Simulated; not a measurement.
# K2LiPbF6, PBE0: a self-consistent calculation at fixed positions

Program: an electronic-structure code (development build), plane waves with its own PAW datasets. The cell is a known structure type with other elements put in, then strained and with its atoms displaced. It was generated, and needn't be a real material.

## Input

Lengths are in Å, energies in eV and positions fractional. Keys for the starting density, mixing and convergence are left out.

```yaml
crystal:
  lattice:
    - [-0.011304, 4.130075, 4.123646]
    - [4.056795, 0.045195, 4.067147]
    - [4.160938, 4.177719, -0.058948]
  atoms:
    - { symbol: K, position: [0.274515, 0.232751, 0.221513] }
    - { symbol: K, position: [0.719844, 0.771745, 0.770656] }
    - { symbol: Li, position: [0.514858, 0.513205, 0.487745] }
    - { symbol: Pb, position: [0.001748, 0.979466, 0.99376] }
    - { symbol: F, position: [0.740267, 0.282708, 0.202857] }
    - { symbol: F, position: [0.218491, 0.7778, 0.216221] }
    - { symbol: F, position: [0.226259, 0.759049, 0.776554] }
    - { symbol: F, position: [0.773102, 0.244314, 0.743156] }
    - { symbol: F, position: [0.223077, 0.251148, 0.757906] }
    - { symbol: F, position: [0.798539, 0.770332, 0.216061] }
kpoints:
  mp_grid: { grid: [2, 2, 2], shift: [0, 0, 0] }
magnetization:
  spin_polarized: false
scf:
  occupations: { method: fermi_dirac, width: 0.0684 }
hamiltonian:
  pseudopotentials: { kind: paw }
  xc: pbe0
basis:
  ecutwfc: 420
```

## Result

The hybrid ran on the mesh above. Its free energy and density were then corrected to a 4×4×4 mesh, by adding the change that a PBE run showed between the two meshes.

- Free energy: -20039.3733 eV per cell, -2003.9373 eV per atom (its zero depends on the PAW datasets)
- Valence electrons: 77
- k-points at the start of the run: 8
- Spin: not polarised

Electrons near each atom are the smooth valence density's integral over a sphere (radii in Å: K 1.40, Li 1.40, Pb 1.40, F 0.96). The spheres may overlap, only waves up to 11 Å⁻¹ are summed, and the values aren't ionic charges.

| Atom | Electrons |
|---|---|
| K 1 | 7.84 |
| K 2 | 7.84 |
| Li 3 | 2.70 |
| Pb 4 | 14.06 |
| F 5 | 6.77 |
| F 6 | 6.90 |
| F 7 | 6.92 |
| F 8 | 6.81 |
| F 9 | 6.78 |
| F 10 | 7.00 |

Long-wave Fourier components of the smooth valence density, as its integral over the cell times exp(-iG·r), in electrons:

| h k l | d, Å | Re | Im |
|---|---|---|---|
| 0 0 1 | 4.843 | 16.0 | 0.82 |
| 1 0 0 | 4.769 | 11.6 | 0.00 |
| 1 1 1 | 4.751 | 12.1 | 1.76 |
| 0 1 0 | 4.682 | 10.7 | 1.23 |
| 1 0 1 | 4.130 | 11.6 | 0.13 |
| 1 1 0 | 4.124 | 12.0 | 1.42 |
| 0 1 1 | 4.112 | 12.0 | 3.17 |
| 1 0 -1 | 2.954 | 8.72 | -0.75 |
| 1 1 2 | 2.948 | 8.82 | -1.12 |
| 0 1 -1 | 2.918 | 7.98 | 1.61 |
| 2 1 1 | 2.918 | 9.27 | 2.79 |
| 1 -1 0 | 2.882 | 7.96 | -4.25 |
| 1 2 1 | 2.872 | 7.66 | 4.24 |
| 0 1 2 | 2.516 | -0.27 | 1.33 |

This state isn't known to be the ground state.
